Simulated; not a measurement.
# As4, a composed functional: a self-consistent calculation at fixed positions

Program: an electronic-structure code (development build), plane waves with its own PAW datasets. The cell is a known structure type with other elements put in, then strained and with its atoms displaced. It was generated, and needn't be a real material.

## Input

Lengths are in Å, energies in eV and positions fractional. Keys for the starting density, mixing and convergence are left out.

```yaml
crystal:
  lattice:
    - [-0.071905, 2.977973, 3.187812]
    - [2.964321, -0.023556, 3.139463]
    - [2.936416, 2.901719, 0.004349]
  atoms:
    - { symbol: As, position: [0.990061, 0.017735, 0.99049] }
    - { symbol: As, position: [0.486313, 0.025594, 0.998487] }
    - { symbol: As, position: [0.003256, 0.991369, 0.524146] }
    - { symbol: As, position: [5.6e-05, 0.496743, 0.006941] }
kpoints:
  mp_grid: { grid: [5, 5, 5], shift: [0.0, 0.5, 0.5] }
magnetization:
  spin_polarized: false
scf:
  occupations: { method: fermi_dirac }
  lower_state_search: "off"
hamiltonian:
  pseudopotentials: { kind: paw }
  xc: { exchange: r2scan, correlation: pbe }
basis:
  ecutwfc: 500
```

## Result

- Free energy: -19438.4409 eV per cell, -4859.6102 eV per atom (its zero depends on the PAW datasets)
- Energy extrapolated to zero smearing: -19438.4191 eV per cell
- Valence electrons: 60
- k-points at the start of the run: 63
- Spin: not polarised

Electrons near each atom are the smooth valence density's integral over a sphere (radii in Å: As 1.40). The spheres may overlap, only waves up to 11 Å⁻¹ are summed, and the values aren't ionic charges.

| Atom | Electrons |
|---|---|
| As 1 | 16.29 |
| As 2 | 15.99 |
| As 3 | 16.31 |
| As 4 | 16.15 |

Long-wave Fourier components of the smooth valence density, as its integral over the cell times exp(-iG·r), in electrons:

| h k l | d, Å | Re | Im |
|---|---|---|---|
| 1 0 0 | 3.574 | 22.4 | -0.47 |
| 0 1 0 | 3.502 | 21.9 | -2.59 |
| 1 1 1 | 3.460 | -21.9 | 2.39 |
| 0 0 1 | 3.453 | 22.1 | 1.91 |
| 1 1 0 | 3.161 | 0.00 | 0.40 |
| 0 1 1 | 2.985 | -0.08 | -0.81 |
| 1 0 1 | 2.950 | 0.11 | 1.54 |
| 1 0 -1 | 2.185 | 0.10 | -1.31 |
| 2 1 1 | 2.175 | 0.06 | 2.04 |
| 1 2 1 | 2.155 | 0.17 | 1.46 |
| 0 1 -1 | 2.139 | -0.07 | -4.72 |
| 1 -1 0 | 2.134 | 0.07 | -0.95 |
| 1 1 2 | 2.064 | -0.21 | -0.56 |
| 2 1 0 | 1.906 | 13.6 | 0.14 |

This state isn't known to be the ground state.
